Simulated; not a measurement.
# Ba2Cr2S4, a composed functional: a self-consistent calculation at fixed positions

Program: an electronic-structure code (development build), plane waves with its own PAW datasets. The cell matches entry 4321901 of the Crystallography Open Database, at 0.988 times its volume per atom.

## Input

Lengths are in Å, energies in eV and positions fractional. Keys for the starting density, mixing and convergence are left out.

```yaml
crystal:
  lattice:
    - [4.24272768, 0.0, 0.0]
    - [0.0, 4.7742885, 0.0]
    - [0.0, 0.0, 9.40328902]
  atoms:
    - { symbol: Ba, position: [0.25, 0.75, 0.32245] }
    - { symbol: Ba, position: [0.75, 0.25, 0.67755] }
    - { symbol: Cr, position: [0.75, 0.25, 0.0906] }
    - { symbol: Cr, position: [0.25, 0.75, 0.9094] }
    - { symbol: S, position: [0.75, 0.75, 0.0557] }
    - { symbol: S, position: [0.25, 0.25, 0.9443] }
    - { symbol: S, position: [0.75, 0.25, 0.3473] }
    - { symbol: S, position: [0.25, 0.75, 0.6527] }
kpoints:
  mp_grid: { grid: [4, 4, 2], shift: [0.5, 0.5, 0.0] }
magnetization:
  spin_polarized: false
scf:
  occupations: { method: fermi_dirac }
  lower_state_search: "off"
hamiltonian:
  pseudopotentials: { kind: paw }
  xc: { exchange: rpbe, correlation: pbe }
basis:
  ecutwfc: 420
```

## Result

- Free energy: -22312.6339 eV per cell, -2789.0792 eV per atom (its zero depends on the PAW datasets)
- Energy extrapolated to zero smearing: -22312.4112 eV per cell
- Valence electrons: 72
- k-points at the start of the run: 8
- Spin: not polarised

Electrons near each atom are the smooth valence density's integral over a sphere (radii in Å: Ba 1.40, Cr 1.40, S 1.32). The spheres may overlap, only waves up to 11 Å⁻¹ are summed, and the values aren't ionic charges.

| Atom | Electrons |
|---|---|
| Ba 1 | 7.38 |
| Ba 2 | 7.38 |
| Cr 3 | 13.24 |
| Cr 4 | 13.24 |
| S 5 | 5.44 |
| S 6 | 5.44 |
| S 7 | 5.38 |
| S 8 | 5.38 |

Long-wave Fourier components of the smooth valence density, as its integral over the cell times exp(-iG·r), in electrons:

| h k l | d, Å | Re | Im |
|---|---|---|---|
| 0 0 1 | 9.403 | 18.7 | 0.00 |
| 0 0 2 | 4.702 | 5.80 | 0.00 |
| 0 1 1 | 4.257 | -6.12 | 0.00 |
| 0 1 -1 | 4.257 | 6.12 | 0.00 |
| 1 0 1 | 3.867 | 11.4 | 0.00 |
| 1 0 -1 | 3.867 | -11.4 | 0.00 |
| 0 1 2 | 3.350 | -14.6 | 0.00 |
| 0 1 -2 | 3.350 | 14.6 | 0.00 |
| 1 1 0 | 3.171 | 27.1 | 0.00 |
| 1 -1 0 | 3.171 | -27.1 | 0.00 |
| 1 0 2 | 3.150 | 21.7 | 0.00 |
| 1 0 -2 | 3.150 | -21.7 | 0.00 |
| 0 0 3 | 3.134 | 13.0 | 0.00 |
| 1 1 1 | 3.005 | 4.67 | 0.00 |

This state isn't known to be the ground state.
